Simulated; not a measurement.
# O4YClCs2, a composed functional: a self-consistent calculation at fixed positions

Program: an electronic-structure code (development build), plane waves with its own PAW datasets. The cell is a known structure type with other elements put in, at an estimated volume. It was generated, and needn't be a real material.

## Input

Lengths are in Å, energies in eV and positions fractional. Keys for the starting density, mixing and convergence are left out.

```yaml
crystal:
  lattice:
    - [4.099305, 0.0, 0.0]
    - [0.0, 4.099305, 0.0]
    - [0.0, 0.0, 9.462064]
  atoms:
    - { symbol: O, position: [0.5, 0.0, 0.846] }
    - { symbol: O, position: [0.0, 0.5, 0.846] }
    - { symbol: O, position: [0.5, 0.0, 0.154] }
    - { symbol: O, position: [0.0, 0.5, 0.154] }
    - { symbol: "Y", position: [0.0, 0.0, 0.0] }
    - { symbol: Cl, position: [0.0, 0.0, 0.5] }
    - { symbol: Cs, position: [0.5, 0.5, 0.7193] }
    - { symbol: Cs, position: [0.5, 0.5, 0.2807] }
kpoints:
  mp_grid: { grid: [5, 5, 2], shift: [0.0, 0.0, 0.0] }
magnetization:
  spin_polarized: false
scf:
  occupations: { method: fermi_dirac }
  lower_state_search: "off"
hamiltonian:
  pseudopotentials: { kind: paw }
  xc: { exchange: r2scan, correlation: pbesol }
basis:
  ecutwfc: 500
```

## Result

- Free energy: -18621.6296 eV per cell, -2327.7037 eV per atom (its zero depends on the PAW datasets)
- Energy extrapolated to zero smearing: -18621.4608 eV per cell
- Valence electrons: 60
- k-points at the start of the run: 12
- Spin: not polarised

Electrons near each atom are the smooth valence density's integral over a sphere (radii in Å: O 0.95, Y 1.40, Cl 1.28, Cs 1.40). The spheres may overlap, only waves up to 11 Å⁻¹ are summed, and the values aren't ionic charges.

| Atom | Electrons |
|---|---|
| O 1 | 5.55 |
| O 2 | 5.55 |
| O 3 | 5.55 |
| O 4 | 5.55 |
| Y 5 | 8.62 |
| Cl 6 | 6.13 |
| Cs 7 | 6.77 |
| Cs 8 | 6.77 |

Long-wave Fourier components of the smooth valence density, as its integral over the cell times exp(-iG·r), in electrons:

| h k l | d, Å | Re | Im |
|---|---|---|---|
| 0 0 1 | 9.462 | 13.6 | 0.00 |
| 0 0 2 | 4.731 | -5.05 | 0.00 |
| 0 1 0 | 4.099 | 2.31 | 0.00 |
| 1 0 0 | 4.099 | 2.31 | 0.00 |
| 0 1 1 | 3.761 | 3.57 | 0.00 |
| 0 1 -1 | 3.761 | 3.57 | 0.00 |
| 1 0 1 | 3.761 | 3.57 | 0.00 |
| 1 0 -1 | 3.761 | 3.57 | 0.00 |
| 0 0 3 | 3.154 | -12.6 | 0.00 |
| 0 1 2 | 3.098 | 14.9 | 0.00 |
| 0 1 -2 | 3.098 | 14.9 | 0.00 |
| 1 0 2 | 3.098 | 14.9 | 0.00 |
| 1 0 -2 | 3.098 | 14.9 | 0.00 |
| 1 1 0 | 2.899 | -3.82 | 0.00 |

This state isn't known to be the ground state.
